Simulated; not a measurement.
# Se8Sr4Ge2S, PBE: a self-consistent calculation at fixed positions

Program: an electronic-structure code (development build), plane waves with its own PAW datasets. The cell is a crystal's, with a point defect. It was generated, and needn't be a real material.

## Input

Lengths are in Å, energies in eV and positions fractional. Keys for the starting density, mixing and convergence are left out.

```yaml
crystal:
  lattice:
    - [-10.270659, 0.120931, 0.14965]
    - [0.008067, -5.197942, 3.649428]
    - [-0.11591, 5.2463, 3.718222]
  atoms:
    - { symbol: Se, position: [0.43547, 0.140558, 0.581859] }
    - { symbol: Se, position: [0.560382, 0.570116, 0.121531] }
    - { symbol: Se, position: [0.060444, 0.148271, 0.567667] }
    - { symbol: Se, position: [0.949864, 0.578518, 0.130448] }
    - { symbol: Sr, position: [0.7476, 0.339826, 0.728509] }
    - { symbol: Sr, position: [0.246179, 0.72877, 0.363091] }
    - { symbol: Se, position: [0.749002, 0.832713, 0.715837] }
    - { symbol: Se, position: [0.245512, 0.694394, 0.831767] }
    - { symbol: Ge, position: [0.74416, 0.757402, 0.296857] }
    - { symbol: Ge, position: [0.255717, 0.317723, 0.768437] }
    - { symbol: Se, position: [0.760773, 0.114983, 0.26573] }
    - { symbol: Se, position: [0.253933, 0.25243, 0.119366] }
    - { symbol: Sr, position: [0.005446, 0.990941, 0.998698] }
    - { symbol: Sr, position: [0.501259, 0.998862, 0.994544] }
    - { symbol: S, position: [0.560002, 0.552361, 0.478237] }
kpoints:
  mp_grid: { grid: [2, 3, 3], shift: [0.0, 0.0, 0.5] }
magnetization:
  spin_polarized: true
scf:
  occupations: { method: fermi_dirac }
hamiltonian:
  pseudopotentials: { kind: paw }
  xc: pbe
total_charge: 1
basis:
  ecutwfc: 420
```

## Result

- Free energy: -67444.7207 eV per cell, -4496.3147 eV per atom (its zero depends on the PAW datasets)
- Energy extrapolated to zero smearing: -67444.6494 eV per cell
- Valence electrons: 201
- k-points at the start of the run: 10
- Spin: collinear, with every site's spin moment under 0.01 μB

Electrons near each atom are the smooth valence density's integral over a sphere (radii in Å: Se 1.40, Sr 1.40, Ge 1.40, S 1.32). The spheres may overlap, only waves up to 11 Å⁻¹ are summed, and the values aren't ionic charges.

| Atom | Electrons |
|---|---|
| Se 1 | 15.07 |
| Se 2 | 15.08 |
| Se 3 | 14.96 |
| Se 4 | 14.97 |
| Sr 5 | 8.03 |
| Sr 6 | 8.00 |
| Se 7 | 14.96 |
| Se 8 | 15.12 |
| Ge 9 | 13.03 |
| Ge 10 | 13.19 |
| Se 11 | 15.11 |
| Se 12 | 15.11 |
| Sr 13 | 8.04 |
| Sr 14 | 8.03 |
| S 15 | 5.15 |

Long-wave Fourier components of the smooth valence density, as its integral over the cell times exp(-iG·r), in electrons:

| h k l | d, Å | Re | Im |
|---|---|---|---|
| 1 0 0 | 10.265 | -4.44 | 0.39 |
| 0 0 1 | 6.054 | 10.1 | -3.00 |
| 0 1 0 | 5.983 | 6.19 | -3.45 |
| 1 0 1 | 5.302 | 28.6 | -10.3 |
| 0 1 -1 | 5.221 | -29.3 | 3.24 |
| 1 1 0 | 5.192 | -22.2 | 7.68 |
| 1 -1 0 | 5.146 | 30.5 | 8.56 |
| 2 0 0 | 5.133 | -34.9 | -3.39 |
| 1 0 -1 | 5.132 | -22.1 | -6.06 |
| 1 -1 1 | 4.698 | -5.22 | -3.90 |
| 1 1 -1 | 4.610 | 1.04 | 5.91 |
| 2 0 1 | 3.989 | 1.60 | -8.46 |
| 2 1 0 | 3.915 | 5.30 | -2.99 |
| 2 -1 0 | 3.876 | -5.04 | 12.5 |

This state isn't known to be the ground state.
